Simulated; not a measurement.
# Er3P4, r2SCAN +U: a self-consistent calculation at fixed positions

Program: an electronic-structure code (development build), plane waves with its own PAW datasets. The cell is a crystal's, with a point defect. It was generated, and needn't be a real material.

## Input

Lengths are in Å, energies in eV and positions fractional. Keys for the starting density, mixing and convergence are left out.

```yaml
crystal:
  lattice:
    - [-2.764965, -0.045249, 2.713459]
    - [2.647966, -5.696015, 2.686958]
    - [2.850068, 5.807618, 2.708063]
  atoms:
    - { symbol: Er, position: [0.003533, 0.985464, 0.986985] }
    - { symbol: Er, position: [0.014857, 0.500791, 0.493107] }
    - { symbol: Er, position: [0.502843, 0.994521, 0.494949] }
    - { symbol: P, position: [0.997177, 0.235845, 0.751037] }
    - { symbol: P, position: [0.997453, 0.743545, 0.248981] }
    - { symbol: P, position: [0.507635, 0.257066, 0.265575] }
    - { symbol: P, position: [0.507641, 0.770741, 0.758427] }
kpoints:
  mp_grid: { grid: [5, 3, 3], shift: [0.5, 0.0, 0.0] }
magnetization:
  spin_polarized: false
scf:
  occupations: { method: fermi_dirac }
hamiltonian:
  pseudopotentials: { kind: paw }
  xc: r2scan
  hubbard:
    projectors: all-electron-ortho-atomic
    sites: [{ species: Er, l: f, u_eff: 7.44 }]
total_charge: 2
basis:
  ecutwfc: 500
```

## Result

- Free energy: -39341.6898 eV per cell, -5620.2414 eV per atom (its zero depends on the PAW datasets)
- Energy extrapolated to zero smearing: -39341.5411 eV per cell
- Valence electrons: 84
- k-points at the start of the run: 23
- Spin: not polarised

Electrons near each atom are the smooth valence density's integral over a sphere (radii in Å: Er 1.40, P 1.39). The spheres may overlap, only waves up to 11 Å⁻¹ are summed, and the values aren't ionic charges.

| Atom | Electrons |
|---|---|
| Er 1 | 20.05 |
| Er 2 | 20.01 |
| Er 3 | 20.07 |
| P 4 | 4.02 |
| P 5 | 4.05 |
| P 6 | 4.26 |
| P 7 | 4.36 |

Eigenvalues of the Hubbard occupation matrices (for one spin):

- Er 1 4f: 0.00 0.90 0.95 0.97 0.99 1.00 1.00
- Er 2 4f: 0.00 0.93 0.95 0.96 0.99 1.00 1.00
- Er 3 4f: 0.00 0.94 0.95 0.95 0.99 0.99 1.00

Long-wave Fourier components of the smooth valence density, as its integral over the cell times exp(-iG·r), in electrons:

| h k l | d, Å | Re | Im |
|---|---|---|---|
| 0 0 1 | 6.482 | -19.8 | 0.15 |
| 0 1 0 | 6.317 | 20.0 | 2.56 |
| 0 1 -1 | 5.749 | 19.2 | -1.40 |
| 1 0 0 | 3.873 | 16.4 | -1.27 |
| 0 1 1 | 3.850 | 16.4 | 3.69 |
| 0 1 -2 | 3.470 | 15.2 | -0.20 |
| 0 2 -1 | 3.393 | -15.4 | 1.76 |
| 1 0 -1 | 3.366 | 15.6 | -0.22 |
| 1 -1 0 | 3.306 | -15.4 | 0.41 |
| 1 1 0 | 3.297 | -15.3 | 2.37 |
| 1 0 1 | 3.284 | 15.3 | 1.84 |
| 1 1 -1 | 3.246 | 37.7 | -2.68 |
| 0 0 2 | 3.241 | 37.6 | 5.46 |
| 1 -1 1 | 3.179 | 37.6 | -1.13 |

This state isn't known to be the ground state.
